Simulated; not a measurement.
# Ni, PBE: a self-consistent calculation at fixed positions

Program: an electronic-structure code (development build), plane waves with its own PAW datasets. The system is an isolated atom, molecule or cluster in a periodic box.

## Input

Lengths are in Å, energies in eV and positions fractional. Keys for the starting density, mixing and convergence are left out.

```yaml
crystal:
  lattice:
    - [8.539071, 0.0, 0.0]
    - [0.0, 8.206932, 0.0]
    - [0.0, 0.0, 7.846774]
  atoms:
    - { symbol: Ni, position: [0.336711, 0.887735, 0.43784] }
kpoints:
  mp_grid: { grid: [1, 1, 1], shift: [0.0, 0.0, 0.0] }
magnetization:
  spin_polarized: false
scf:
  occupations: { method: fermi_dirac }
  lower_state_search: "off"
hamiltonian:
  pseudopotentials: { kind: paw }
  xc: pbe
basis:
  ecutwfc: 420
```

## Result

- Free energy: -5834.7074 eV per cell, -5834.7074 eV per atom (its zero depends on the PAW datasets)
- Energy extrapolated to zero smearing: -5834.4726 eV per cell
- Valence electrons: 18
- k-points at the start of the run: 1
- Spin: not polarised

Electrons near each atom are the smooth valence density's integral over a sphere (radii in Å: Ni 1.38). The spheres may overlap, only waves up to 11 Å⁻¹ are summed, and the values aren't ionic charges.

| Atom | Electrons |
|---|---|
| Ni 1 | 16.81 |

Long-wave Fourier components of the smooth valence density, as its integral over the cell times exp(-iG·r), in electrons:

| h k l | d, Å | Re | Im |
|---|---|---|---|
| 1 0 0 | 8.539 | -8.93 | -14.7 |
| 0 1 0 | 8.207 | 13.1 | 11.1 |
| 0 0 1 | 7.847 | -15.8 | -6.50 |
| 1 1 0 | 5.917 | 2.64 | -16.3 |
| 1 -1 0 | 5.917 | -15.7 | -5.20 |
| 1 0 1 | 5.778 | 2.53 | 16.2 |
| 1 0 -1 | 5.778 | 13.2 | 9.75 |
| 0 1 1 | 5.672 | -7.49 | -14.6 |
| 0 1 -1 | 5.672 | -15.6 | -5.07 |
| 1 1 1 | 4.724 | -8.28 | 13.5 |
| 1 1 -1 | 4.724 | 3.60 | 15.4 |
| 1 -1 1 | 4.724 | 12.0 | 10.3 |
| 1 -1 -1 | 4.724 | 15.8 | -1.10 |
| 2 0 0 | 4.269 | -7.14 | 13.7 |

This state isn't known to be the ground state.
